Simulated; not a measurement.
# Hg2H2O8Li2, a composed functional: a self-consistent calculation at fixed positions

Program: an electronic-structure code (development build), plane waves with its own PAW datasets. The cell is a known structure type with other elements put in, then strained and with its atoms displaced. It was generated, and needn't be a real material.

## Input

Lengths are in Å, energies in eV and positions fractional. Keys for the starting density, mixing and convergence are left out.

```yaml
crystal:
  lattice:
    - [2.822529, 4.23781, -0.002608]
    - [2.801496, -4.224064, 0.00587]
    - [-0.003615, 0.006141, -6.325212]
  atoms:
    - { symbol: Hg, position: [0.861598, 0.127494, 0.723474] }
    - { symbol: Hg, position: [0.157163, 0.868024, 0.248711] }
    - { symbol: H, position: [0.483904, 0.500665, 0.015156] }
    - { symbol: H, position: [0.519944, 0.46365, 0.503431] }
    - { symbol: O, position: [0.71761, 0.774232, 0.765316] }
    - { symbol: O, position: [0.2666, 0.203334, 0.233086] }
    - { symbol: O, position: [0.810999, 0.787333, 0.251704] }
    - { symbol: O, position: [0.224443, 0.256236, 0.737141] }
    - { symbol: O, position: [0.263795, 0.702236, 0.495173] }
    - { symbol: O, position: [0.767245, 0.257133, 0.987467] }
    - { symbol: O, position: [0.715147, 0.296036, 0.518377] }
    - { symbol: O, position: [0.316032, 0.766285, 0.017303] }
    - { symbol: Li, position: [0.149973, 0.870991, 0.715914] }
    - { symbol: Li, position: [0.894267, 0.245065, 0.249392] }
kpoints:
  mp_grid: { grid: [4, 4, 3], shift: [0.5, 0.0, 0.0] }
magnetization:
  spin_polarized: false
scf:
  occupations: { method: fermi_dirac, width: 0.0183 }
  lower_state_search: "off"
hamiltonian:
  pseudopotentials: { kind: paw }
  xc: { exchange: { b88: 0.48, slater: 0.52 }, correlation: lda }
basis:
  ecutwfc: 420
```

## Result

- Free energy: -32383.0607 eV per cell, -2313.0758 eV per atom (its zero depends on the PAW datasets)
- Energy extrapolated to zero smearing: -32383.0553 eV per cell
- Valence electrons: 96
- k-points at the start of the run: 24
- Spin: not polarised

Electrons near each atom are the smooth valence density's integral over a sphere (radii in Å: Hg 1.40, H 0.66, O 0.95, Li 1.40). The spheres may overlap, only waves up to 11 Å⁻¹ are summed, and the values aren't ionic charges.

| Atom | Electrons |
|---|---|
| Hg 1 | 20.53 |
| Hg 2 | 21.09 |
| H 3 | 0.32 |
| H 4 | 0.37 |
| O 5 | 5.76 |
| O 6 | 6.04 |
| O 7 | 5.83 |
| O 8 | 5.75 |
| O 9 | 5.54 |
| O 10 | 5.54 |
| O 11 | 5.61 |
| O 12 | 5.55 |
| Li 13 | 3.91 |
| Li 14 | 3.72 |

Long-wave Fourier components of the smooth valence density, as its integral over the cell times exp(-iG·r), in electrons:

| h k l | d, Å | Re | Im |
|---|---|---|---|
| 0 0 1 | 6.325 | -2.66 | -0.02 |
| 1 0 0 | 4.694 | 18.7 | -1.57 |
| 0 1 0 | 4.673 | 22.5 | -0.55 |
| 1 -1 0 | 4.231 | -5.30 | 1.32 |
| 1 0 1 | 3.770 | -23.4 | -1.32 |
| 1 0 -1 | 3.769 | 19.6 | -0.24 |
| 0 1 -1 | 3.762 | -17.4 | 2.42 |
| 0 1 1 | 3.755 | 20.3 | 1.09 |
| 1 -1 1 | 3.520 | -27.7 | 3.09 |
| 1 -1 -1 | 3.514 | 27.8 | -2.05 |
| 0 0 2 | 3.163 | -27.2 | -7.08 |
| 1 1 0 | 2.812 | 26.9 | -3.76 |
| 1 0 2 | 2.623 | -19.5 | -0.47 |
| 1 0 -2 | 2.623 | -18.3 | 4.22 |

This state isn't known to be the ground state.
